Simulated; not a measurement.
# Pt2Be2Br8, r2SCAN: a self-consistent calculation at fixed positions

Program: an electronic-structure code (development build), plane waves with its own PAW datasets. The cell is a known structure type with other elements put in, then strained and with its atoms displaced. It was generated, and needn't be a real material.

## Input

Lengths are in Å, energies in eV and positions fractional. Keys for the starting density, mixing and convergence are left out.

```yaml
crystal:
  lattice:
    - [5.649626, 0.159926, -0.016332]
    - [0.159926, 5.88765, 0.14622]
    - [-0.030214, 0.270512, 9.998451]
  atoms:
    - { symbol: Pt, position: [0.510107, 0.50059, 0.499113] }
    - { symbol: Pt, position: [0.48706, 0.499339, 0.005691] }
    - { symbol: Be, position: [0.489066, 0.008417, 0.240415] }
    - { symbol: Be, position: [0.004828, 0.504567, 0.748918] }
    - { symbol: Br, position: [0.747415, 0.231702, 0.381068] }
    - { symbol: Br, position: [0.225891, 0.256896, 0.628572] }
    - { symbol: Br, position: [0.271849, 0.76128, 0.375934] }
    - { symbol: Br, position: [0.768694, 0.737922, 0.626208] }
    - { symbol: Br, position: [0.749989, 0.762608, 0.12601] }
    - { symbol: Br, position: [0.229099, 0.737463, 0.881273] }
    - { symbol: Br, position: [0.250216, 0.23073, 0.1232] }
    - { symbol: Br, position: [0.777131, 0.266427, 0.87221] }
kpoints:
  mp_grid: { grid: [3, 3, 2], shift: [0.0, 0.5, 0.0] }
magnetization:
  spin_polarized: false
scf:
  occupations: { method: fermi_dirac }
  lower_state_search: "off"
hamiltonian:
  pseudopotentials: { kind: paw }
  xc: r2scan
basis:
  ecutwfc: 500
```

## Result

- Free energy: -47606.8391 eV per cell, -3967.2366 eV per atom (its zero depends on the PAW datasets)
- Energy extrapolated to zero smearing: -47606.6504 eV per cell
- Valence electrons: 96
- k-points at the start of the run: 10
- Spin: not polarised

Electrons near each atom are the smooth valence density's integral over a sphere (radii in Å: Pt 1.40, Be 1.31, Br 1.40). The spheres may overlap, only waves up to 11 Å⁻¹ are summed, and the values aren't ionic charges.

| Atom | Electrons |
|---|---|
| Pt 1 | 17.07 |
| Pt 2 | 17.05 |
| Be 3 | 1.73 |
| Be 4 | 1.85 |
| Br 5 | 6.15 |
| Br 6 | 6.12 |
| Br 7 | 6.25 |
| Br 8 | 6.18 |
| Br 9 | 6.10 |
| Br 10 | 6.25 |
| Br 11 | 6.23 |
| Br 12 | 6.13 |

Long-wave Fourier components of the smooth valence density, as its integral over the cell times exp(-iG·r), in electrons:

| h k l | d, Å | Re | Im |
|---|---|---|---|
| 0 0 1 | 9.988 | 0.14 | -0.42 |
| 0 1 0 | 5.875 | -30.6 | 0.00 |
| 1 0 0 | 5.643 | -28.4 | -0.28 |
| 0 1 1 | 5.183 | 0.34 | -4.00 |
| 0 0 2 | 4.994 | 27.6 | -1.06 |
| 0 1 -1 | 4.952 | -0.52 | 4.07 |
| 1 0 -1 | 4.930 | 0.85 | -7.91 |
| 1 0 1 | 4.896 | 0.35 | 2.68 |
| 1 1 0 | 4.188 | 25.0 | -0.80 |
| 1 -1 0 | 3.961 | 24.8 | 0.74 |
| 0 1 2 | 3.907 | -25.8 | 0.56 |
| 1 1 1 | 3.906 | -0.24 | 1.46 |
| 1 1 -1 | 3.820 | -0.31 | 2.79 |
| 1 0 -2 | 3.755 | -25.2 | -0.73 |

This state isn't known to be the ground state.
